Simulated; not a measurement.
# Y3Ga3Mg3, PBE: a self-consistent calculation at fixed positions

Program: an electronic-structure code (development build), plane waves with its own PAW datasets. The cell is strained, with displaced atoms. It was generated, and needn't be a real material.

## Input

Lengths are in Å, energies in eV and positions fractional. Keys for the starting density, mixing and convergence are left out.

```yaml
crystal:
  lattice:
    - [3.684041, 6.532128, 0.207722]
    - [-3.612288, 6.490701, 0.162373]
    - [0.027578, 0.129944, 4.480101]
  atoms:
    - { symbol: "Y", position: [0.541343, 0.443464, 0.46976] }
    - { symbol: "Y", position: [0.383832, 0.047459, 0.525808] }
    - { symbol: "Y", position: [0.993655, 0.609431, 0.508713] }
    - { symbol: Ga, position: [0.318573, 0.362631, 0.066262] }
    - { symbol: Ga, position: [0.681299, 0.629327, 0.02698] }
    - { symbol: Ga, position: [0.967927, 0.98288, 0.530752] }
    - { symbol: Mg, position: [0.225791, 0.768887, 0.987867] }
    - { symbol: Mg, position: [0.738273, 0.014224, 0.033932] }
    - { symbol: Mg, position: [0.01882, 0.213544, 0.007647] }
kpoints:
  mp_grid: { grid: [3, 3, 4], shift: [0.0, 0.0, 0.0] }
magnetization:
  spin_polarized: false
scf:
  occupations: { method: fermi_dirac }
  lower_state_search: "off"
hamiltonian:
  pseudopotentials: { kind: paw }
  xc: pbe
basis:
  ecutwfc: 420
```

## Result

- Free energy: -28669.6416 eV per cell, -3185.5157 eV per atom (its zero depends on the PAW datasets)
- Energy extrapolated to zero smearing: -28669.5785 eV per cell
- Valence electrons: 102
- k-points at the start of the run: 19
- Spin: not polarised

Electrons near each atom are the smooth valence density's integral over a sphere (radii in Å: Y 1.40, Ga 1.40, Mg 1.40). The spheres may overlap, only waves up to 11 Å⁻¹ are summed, and the values aren't ionic charges.

| Atom | Electrons |
|---|---|
| Y 1 | 8.84 |
| Y 2 | 8.77 |
| Y 3 | 8.89 |
| Ga 4 | 12.15 |
| Ga 5 | 11.95 |
| Ga 6 | 12.12 |
| Mg 7 | 9.04 |
| Mg 8 | 8.99 |
| Mg 9 | 8.96 |

Long-wave Fourier components of the smooth valence density, as its integral over the cell times exp(-iG·r), in electrons:

| h k l | d, Å | Re | Im |
|---|---|---|---|
| 1 1 0 | 6.503 | 5.67 | 6.31 |
| 1 0 0 | 6.392 | 4.96 | -1.97 |
| 0 1 0 | 6.334 | 1.18 | 0.20 |
| 0 0 1 | 4.474 | 12.4 | -5.52 |
| 1 1 1 | 3.789 | -0.58 | -3.40 |
| 2 1 0 | 3.744 | 13.8 | 0.41 |
| 1 0 1 | 3.734 | -4.53 | 5.01 |
| 1 2 0 | 3.710 | 11.9 | 7.97 |
| 0 1 1 | 3.685 | -11.2 | 4.59 |
| 1 -1 0 | 3.648 | 20.5 | -0.14 |
| 0 1 -1 | 3.625 | -4.09 | -7.36 |
| 1 0 -1 | 3.601 | -5.66 | -4.94 |
| 1 1 -1 | 3.591 | -6.83 | -7.80 |
| 2 2 0 | 3.252 | -1.84 | 3.84 |

This state isn't known to be the ground state.
